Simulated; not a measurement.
# Ba2I2F2, a composed functional: a self-consistent calculation at fixed positions

Program: an electronic-structure code (development build), plane waves with its own PAW datasets. The cell is a slab in vacuum. It was generated, and needn't be a real material.

## Input

Lengths are in Å, energies in eV and positions fractional. Keys for the starting density, mixing and convergence are left out.

```yaml
crystal:
  lattice:
    - [4.796892, 0.0, 0.0]
    - [-0.180593, -7.979962, 0.0]
    - [0.0, 0.0, 19.36689903]
  atoms:
    - { symbol: Ba, position: [0.228666, 0.174538, 0.55963154] }
    - { symbol: Ba, position: [0.738467, 0.828417, 0.44075383] }
    - { symbol: I, position: [0.234715, 0.655231, 0.56110682] }
    - { symbol: I, position: [0.753274, 0.347277, 0.43924108] }
    - { symbol: F, position: [0.72352, 0.001684, 0.5604866] }
    - { symbol: F, position: [0.238579, 0.996801, 0.43889319] }
kpoints:
  mp_grid: { grid: [4, 3, 1], shift: [0.5, 0.5, 0.0] }
magnetization:
  spin_polarized: false
scf:
  occupations: { method: fermi_dirac, width: 0.0398 }
  lower_state_search: "off"
hamiltonian:
  pseudopotentials: { kind: paw }
  xc: { exchange: rpbe, correlation: pbe }
efield:
  axis: 3
  dipole_correction: true
basis:
  ecutwfc: 420
```

## Result

- Free energy: -28593.5330 eV per cell, -4765.5888 eV per atom (its zero depends on the PAW datasets)
- Energy extrapolated to zero smearing: -28593.5330 eV per cell
- Valence electrons: 68
- k-points at the start of the run: 6
- Spin: not polarised

Electrons near each atom are the smooth valence density's integral over a sphere (radii in Å: Ba 1.40, I 1.40, F 0.96). The spheres may overlap, only waves up to 11 Å⁻¹ are summed, and the values aren't ionic charges.

| Atom | Electrons |
|---|---|
| Ba 1 | 7.29 |
| Ba 2 | 7.29 |
| I 3 | 15.12 |
| I 4 | 15.12 |
| F 5 | 6.67 |
| F 6 | 6.67 |

Long-wave Fourier components of the smooth valence density, as its integral over the cell times exp(-iG·r), in electrons:

| h k l | d, Å | Re | Im |
|---|---|---|---|
| 0 0 1 | 19.367 | -62.1 | 0.03 |
| 0 0 2 | 9.683 | 46.2 | -0.04 |
| 0 1 0 | 7.980 | 3.36 | 0.15 |
| 0 1 1 | 7.378 | -7.93 | -0.14 |
| 0 1 -1 | 7.378 | 1.63 | -0.12 |
| 0 0 3 | 6.456 | -24.7 | 0.03 |
| 0 1 2 | 6.158 | 11.1 | 0.08 |
| 0 1 -2 | 6.158 | -6.05 | 0.08 |
| 0 1 3 | 5.019 | -12.3 | 0.01 |
| 0 1 -3 | 5.019 | 9.24 | -0.04 |
| 0 0 4 | 4.842 | 2.68 | 0.00 |
| 1 0 0 | 4.796 | 1.35 | 0.02 |
| 1 0 1 | 4.655 | 8.25 | 0.19 |
| 1 0 -1 | 4.655 | -10.7 | -0.29 |

This state isn't known to be the ground state.
